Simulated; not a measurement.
# Ag2Fe2S4, LDA: a self-consistent calculation at fixed positions

Program: an electronic-structure code (development build), plane waves with its own PAW datasets. The cell is a slab in vacuum. It was generated, and needn't be a real material.

## Input

Lengths are in Å, energies in eV and positions fractional. Keys for the starting density, mixing and convergence are left out.

```yaml
crystal:
  lattice:
    - [5.464078, 0.0, 0.0]
    - [2.768437, 6.105779, 0.0]
    - [0.0, 0.0, 21.48830547]
  atoms:
    - { symbol: Ag, position: [0.840555, 0.322953, 0.56533269] }
    - { symbol: Ag, position: [0.132113, 0.725648, 0.50933251] }
    - { symbol: Fe, position: [0.436043, 0.114251, 0.45236138] }
    - { symbol: Fe, position: [0.735988, 0.521008, 0.395564] }
    - { symbol: S, position: [0.370126, 0.82086, 0.42319395] }
    - { symbol: S, position: [0.04593, 0.410262, 0.47248795] }
    - { symbol: S, position: [0.693837, 0.024033, 0.53608568] }
    - { symbol: S, position: [0.409274, 0.642626, 0.604436] }
kpoints:
  mp_grid: { grid: [4, 3, 1], shift: [0.5, 0.5, 0.0] }
magnetization:
  spin_polarized: false
scf:
  occupations: { method: fermi_dirac }
  lower_state_search: "off"
hamiltonian:
  pseudopotentials: { kind: paw }
  xc: lda
efield:
  axis: 3
  dipole_correction: true
  amplitude: -0.026
basis:
  ecutwfc: 420
```

## Result

- Free energy: -27226.7760 eV per cell, -3403.3470 eV per atom (its zero depends on the PAW datasets)
- Energy extrapolated to zero smearing: -27226.5104 eV per cell
- Valence electrons: 94
- k-points at the start of the run: 6
- Spin: not polarised

Electrons near each atom are the smooth valence density's integral over a sphere (radii in Å: Ag 1.40, Fe 1.40, S 1.32). The spheres may overlap, only waves up to 11 Å⁻¹ are summed, and the values aren't ionic charges.

| Atom | Electrons |
|---|---|
| Ag 1 | 17.93 |
| Ag 2 | 18.10 |
| Fe 3 | 15.60 |
| Fe 4 | 15.31 |
| S 5 | 5.28 |
| S 6 | 5.34 |
| S 7 | 5.19 |
| S 8 | 5.00 |

Long-wave Fourier components of the smooth valence density, as its integral over the cell times exp(-iG·r), in electrons:

| h k l | d, Å | Re | Im |
|---|---|---|---|
| 0 0 1 | 21.488 | -85.2 | -4.48 |
| 0 0 2 | 10.744 | 62.4 | 6.72 |
| 0 0 3 | 7.163 | -33.8 | -5.54 |
| 0 1 0 | 6.106 | -13.7 | -0.98 |
| 0 1 1 | 5.873 | 13.1 | 2.30 |
| 0 1 -1 | 5.873 | 7.40 | -0.20 |
| 0 0 4 | 5.372 | 8.55 | 1.41 |
| 0 1 2 | 5.309 | -6.30 | -1.48 |
| 0 1 -2 | 5.309 | 3.34 | -0.04 |
| 1 1 0 | 4.999 | 5.29 | -13.2 |
| 1 0 0 | 4.976 | 1.32 | 7.27 |
| 1 1 1 | 4.869 | -8.88 | 19.1 |
| 1 1 -1 | 4.869 | 0.33 | -1.78 |
| 1 0 1 | 4.848 | -1.63 | 2.19 |

This state isn't known to be the ground state.
